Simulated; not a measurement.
# O6Tl6F2C2, a composed functional: a self-consistent calculation at fixed positions

Program: an electronic-structure code (development build), plane waves with its own PAW datasets. The cell is strained, with displaced atoms. It was generated, and needn't be a real material.

## Input

Lengths are in Å, energies in eV and positions fractional. Keys for the starting density, mixing and convergence are left out.

```yaml
crystal:
  lattice:
    - [3.766226, 6.34421, 0.001281]
    - [-3.671581, 6.34852, -0.004263]
    - [0.00448, -0.001447, 6.004782]
  atoms:
    - { symbol: O, position: [0.665147, 0.495632, 0.250764] }
    - { symbol: O, position: [0.313266, 0.500102, 0.7552] }
    - { symbol: O, position: [0.813855, 0.187824, 0.24092] }
    - { symbol: O, position: [0.179295, 0.832153, 0.74415] }
    - { symbol: O, position: [0.01918, 0.310325, 0.260337] }
    - { symbol: O, position: [0.983487, 0.700801, 0.747253] }
    - { symbol: Tl, position: [0.26157, 0.902563, 0.249145] }
    - { symbol: Tl, position: [0.75311, 0.093728, 0.751607] }
    - { symbol: Tl, position: [0.844904, 0.752128, 0.262721] }
    - { symbol: Tl, position: [0.15952, 0.259003, 0.756016] }
    - { symbol: F, position: [0.515955, 0.993573, 0.990255] }
    - { symbol: F, position: [0.503498, 0.993672, 0.502936] }
    - { symbol: C, position: [0.826272, 0.328834, 0.254477] }
    - { symbol: C, position: [0.162809, 0.67568, 0.75104] }
    - { symbol: Tl, position: [0.412201, 0.34168, 0.252242] }
    - { symbol: Tl, position: [0.586532, 0.6541, 0.764486] }
kpoints:
  mp_grid: { grid: [3, 3, 3], shift: [0.0, 0.0, 0.5] }
magnetization:
  spin_polarized: false
scf:
  occupations: { method: fermi_dirac }
  lower_state_search: "off"
hamiltonian:
  pseudopotentials: { kind: paw }
  xc:
    exchange: { pbe: { weight: 1.0, kappa: 0.535, mu: 0.1746 } }
    correlation: pbe
basis:
  ecutwfc: 420
```

## Result

- Free energy: -73630.5737 eV per cell, -4601.9109 eV per atom (its zero depends on the PAW datasets)
- Energy extrapolated to zero smearing: -73630.5737 eV per cell
- Valence electrons: 136
- k-points at the start of the run: 14
- Spin: not polarised

Electrons near each atom are the smooth valence density's integral over a sphere (radii in Å: O 0.95, Tl 1.40, F 0.96, C 1.06). The spheres may overlap, only waves up to 11 Å⁻¹ are summed, and the values aren't ionic charges.

| Atom | Electrons |
|---|---|
| O 1 | 6.03 |
| O 2 | 6.03 |
| O 3 | 6.30 |
| O 4 | 6.04 |
| O 5 | 5.80 |
| O 6 | 5.99 |
| Tl 7 | 11.13 |
| Tl 8 | 11.15 |
| Tl 9 | 11.12 |
| Tl 10 | 11.14 |
| F 11 | 6.62 |
| F 12 | 6.62 |
| C 13 | 7.03 |
| C 14 | 6.78 |
| Tl 15 | 11.14 |
| Tl 16 | 11.14 |

Long-wave Fourier components of the smooth valence density, as its integral over the cell times exp(-iG·r), in electrons:

| h k l | d, Å | Re | Im |
|---|---|---|---|
| 1 0 0 | 6.436 | -6.44 | 0.36 |
| 0 1 0 | 6.398 | 5.47 | 0.29 |
| 1 1 0 | 6.346 | -3.97 | 0.97 |
| 0 0 1 | 6.005 | 0.27 | 0.54 |
| 1 0 1 | 4.393 | 8.59 | 1.53 |
| 1 0 -1 | 4.388 | -11.2 | -0.83 |
| 0 1 -1 | 4.382 | 10.6 | -1.26 |
| 0 1 1 | 4.375 | -11.1 | 0.39 |
| 1 1 -1 | 4.363 | 11.1 | 0.01 |
| 1 1 1 | 4.361 | -9.56 | -1.14 |
| 1 -1 0 | 3.719 | -2.00 | 1.33 |
| 2 1 0 | 3.688 | -0.24 | 2.60 |
| 1 2 0 | 3.667 | -3.63 | 0.16 |
| 2 0 0 | 3.218 | -7.28 | -1.18 |

This state isn't known to be the ground state.
